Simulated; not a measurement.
# NdRh2Ge2, a composed functional: a self-consistent calculation at fixed positions

Program: an electronic-structure code (development build), plane waves with its own PAW datasets. The cell is strained, with displaced atoms. It was generated, and needn't be a real material.

## Input

Lengths are in Å, energies in eV and positions fractional. Keys for the starting density, mixing and convergence are left out.

```yaml
crystal:
  lattice:
    - [-0.002071, 4.13871, -0.009904]
    - [4.114448, -0.002071, 0.004001]
    - [2.051197, 2.080675, -5.173254]
  atoms:
    - { symbol: Nd, position: [0.003899, 0.038477, 0.9809] }
    - { symbol: Rh, position: [0.763513, 0.30016, 0.487749] }
    - { symbol: Rh, position: [0.30868, 0.738636, 0.484713] }
    - { symbol: Ge, position: [0.333541, 0.387152, 0.276905] }
    - { symbol: Ge, position: [0.596789, 0.684759, 0.71601] }
kpoints:
  mp_grid: { grid: [5, 5, 4], shift: [0.5, 0.5, 0.0] }
magnetization:
  spin_polarized: false
scf:
  occupations: { method: cold, width: 0.0157 }
  lower_state_search: "off"
hamiltonian:
  pseudopotentials: { kind: paw }
  xc: { exchange: { b88: 0.15, rpw86: 0.85 }, correlation: pbe }
basis:
  ecutwfc: 420
```

## Result

- Free energy: -28917.0212 eV per cell, -5783.4042 eV per atom (its zero depends on the PAW datasets)
- Energy extrapolated to zero smearing: -28917.0210 eV per cell
- Valence electrons: 76
- k-points at the start of the run: 51
- Spin: not polarised

Electrons near each atom are the smooth valence density's integral over a sphere (radii in Å: Nd 1.40, Rh 1.40, Ge 1.40). The spheres may overlap, only waves up to 11 Å⁻¹ are summed, and the values aren't ionic charges.

| Atom | Electrons |
|---|---|
| Nd 1 | 11.57 |
| Rh 2 | 16.71 |
| Rh 3 | 16.93 |
| Ge 4 | 13.77 |
| Ge 5 | 13.82 |

Long-wave Fourier components of the smooth valence density, as its integral over the cell times exp(-iG·r), in electrons:

| h k l | d, Å | Re | Im |
|---|---|---|---|
| 0 0 1 | 5.170 | -22.9 | -1.34 |
| 1 0 1 | 3.849 | -0.81 | -2.78 |
| 1 0 0 | 3.836 | -9.51 | -2.62 |
| 0 1 0 | 3.825 | -9.30 | 1.48 |
| 0 1 1 | 3.820 | -0.95 | 1.78 |
| 1 -1 0 | 2.919 | 3.50 | 11.7 |
| 1 1 1 | 2.916 | 5.01 | 4.85 |
| 1 0 2 | 2.655 | 18.7 | 5.52 |
| 0 1 -1 | 2.645 | 24.3 | -6.65 |
| 1 0 -1 | 2.642 | 23.1 | 1.31 |
| 0 1 2 | 2.640 | 16.4 | -2.95 |
| 0 0 2 | 2.585 | 6.89 | 3.71 |
| 1 -1 1 | 2.547 | 17.6 | -1.02 |
| 1 1 2 | 2.542 | 19.8 | -3.48 |

This state isn't known to be the ground state.
